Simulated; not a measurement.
# Au2I6Cs2, r2SCAN: a self-consistent calculation at fixed positions

Program: an electronic-structure code (development build), plane waves with its own PAW datasets. The cell is a known structure type with other elements put in, at an estimated volume. It was generated, and needn't be a real material.

## Input

Lengths are in Å, energies in eV and positions fractional. Keys for the starting density, mixing and convergence are left out.

```yaml
crystal:
  lattice:
    - [0.0, 8.290279, 0.0]
    - [8.290279, 0.0, 0.0]
    - [4.145139, 4.145139, -6.040935]
  atoms:
    - { symbol: Au, position: [0.0, 0.0, 0.0] }
    - { symbol: Au, position: [0.5, 0.5, 0.0] }
    - { symbol: I, position: [0.222, 0.222, 0.0] }
    - { symbol: I, position: [0.222, 0.778, 0.0] }
    - { symbol: I, position: [0.778, 0.778, 0.0] }
    - { symbol: I, position: [0.778, 0.222, 0.0] }
    - { symbol: I, position: [0.7122, 0.7122, 0.5756] }
    - { symbol: I, position: [0.2878, 0.2878, 0.4244] }
    - { symbol: Cs, position: [0.75, 0.25, 0.5] }
    - { symbol: Cs, position: [0.25, 0.75, 0.5] }
kpoints:
  mp_grid: { grid: [3, 3, 3], shift: [0.0, 0.0, 0.0] }
magnetization:
  spin_polarized: false
scf:
  occupations: { method: fermi_dirac }
  lower_state_search: "off"
hamiltonian:
  pseudopotentials: { kind: paw }
  xc: r2scan
basis:
  ecutwfc: 500
```

## Result

- Free energy: -82875.2607 eV per cell, -8287.5261 eV per atom (its zero depends on the PAW datasets)
- Energy extrapolated to zero smearing: -82875.2598 eV per cell
- Valence electrons: 158
- k-points at the start of the run: 6
- Spin: not polarised

Electrons near each atom are the smooth valence density's integral over a sphere (radii in Å: Au 1.40, I 1.40, Cs 1.40). The spheres may overlap, only waves up to 11 Å⁻¹ are summed, and the values aren't ionic charges.

| Atom | Electrons |
|---|---|
| Au 1 | 17.98 |
| Au 2 | 17.87 |
| I 3 | 15.12 |
| I 4 | 15.12 |
| I 5 | 15.12 |
| I 6 | 15.12 |
| I 7 | 15.15 |
| I 8 | 15.15 |
| Cs 9 | 6.66 |
| Cs 10 | 6.66 |

Long-wave Fourier components of the smooth valence density, as its integral over the cell times exp(-iG·r), in electrons:

| h k l | d, Å | Re | Im |
|---|---|---|---|
| 0 1 1 | 6.836 | 3.41 | 0.00 |
| 1 0 1 | 6.836 | 3.41 | 0.00 |
| 0 1 0 | 6.836 | 3.41 | 0.00 |
| 1 0 0 | 6.836 | 3.41 | 0.00 |
| 0 0 1 | 6.041 | 52.8 | 0.00 |
| 1 1 1 | 5.862 | 51.1 | 0.00 |
| 1 -1 0 | 5.862 | 51.1 | 0.00 |
| 1 1 2 | 4.207 | 17.7 | 0.00 |
| 1 1 0 | 4.207 | 17.7 | 0.00 |
| 1 -1 1 | 4.207 | 17.7 | 0.00 |
| 1 -1 -1 | 4.207 | 17.7 | 0.00 |
| 0 2 1 | 4.145 | 16.4 | 0.00 |
| 2 0 1 | 4.145 | 16.4 | 0.00 |
| 0 1 2 | 3.623 | 23.4 | 0.00 |

This state isn't known to be the ground state.
